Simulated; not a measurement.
# Sb2TeSe2, a composed functional: a self-consistent calculation at fixed positions

Program: an electronic-structure code (development build), plane waves with its own PAW datasets. The cell is disordered. It was generated, and needn't be a real material.

## Input

Lengths are in Å, energies in eV and positions fractional. Keys for the starting density, mixing and convergence are left out.

```yaml
crystal:
  lattice:
    - [5.913588, -0.267836, 1.261132]
    - [0.17105, 5.638676, 0.354958]
    - [0.120832, -0.533274, 4.852843]
  atoms:
    - { symbol: Sb, position: [0.146349, 0.935414, 0.882746] }
    - { symbol: Sb, position: [0.481799, 0.749325, 0.274891] }
    - { symbol: Te, position: [0.63534, 0.240943, 0.566585] }
    - { symbol: Se, position: [0.911096, 0.442454, 0.986416] }
    - { symbol: Se, position: [0.173508, 0.291816, 0.394524] }
kpoints:
  mp_grid: { grid: [3, 3, 4], shift: [0.5, 0.5, 0.5] }
magnetization:
  spin_polarized: false
scf:
  occupations: { method: gaussian, width: 0.0114 }
  lower_state_search: "off"
hamiltonian:
  pseudopotentials: { kind: paw }
  xc:
    exchange: { pbe: { weight: 1.0, kappa: 0.549, mu: 0.2017 } }
    correlation: pbe
basis:
  ecutwfc: 420
```

## Result

- Free energy: -30791.6626 eV per cell, -6158.3325 eV per atom (its zero depends on the PAW datasets)
- Energy extrapolated to zero smearing: -30791.6622 eV per cell
- Valence electrons: 78
- k-points at the start of the run: 18
- Spin: not polarised

Electrons near each atom are the smooth valence density's integral over a sphere (radii in Å: Sb 1.40, Te 1.40, Se 1.40). The spheres may overlap, only waves up to 11 Å⁻¹ are summed, and the values aren't ionic charges.

| Atom | Electrons |
|---|---|
| Sb 1 | 12.81 |
| Sb 2 | 12.81 |
| Te 3 | 13.88 |
| Se 4 | 14.71 |
| Se 5 | 14.70 |

Long-wave Fourier components of the smooth valence density, as the integral over the cell of the density times exp(-iG·r), in electrons:

| h k l | d, Å | Re | Im |
|---|---|---|---|
| 1 0 0 | 5.881 | 4.76 | -6.40 |
| 0 1 0 | 5.646 | -4.67 | -14.5 |
| 0 0 1 | 4.740 | -1.81 | -5.69 |
| 1 0 1 | 4.208 | 13.4 | 10.8 |
| 1 1 0 | 4.093 | -1.12 | -20.8 |
| 1 -1 0 | 4.054 | -10.8 | -0.75 |
| 0 1 -1 | 3.717 | -7.41 | 8.77 |
| 0 1 1 | 3.550 | 2.29 | 23.2 |
| 1 -1 1 | 3.432 | 14.7 | -18.2 |
| 1 0 -1 | 3.327 | 23.2 | -6.28 |
| 1 1 1 | 3.320 | -8.53 | -1.95 |
| 2 0 0 | 2.941 | 3.49 | -14.6 |
| 1 1 -1 | 2.915 | 10.1 | -26.7 |
| 0 2 0 | 2.823 | -12.5 | 17.0 |

This state isn't known to be the ground state.
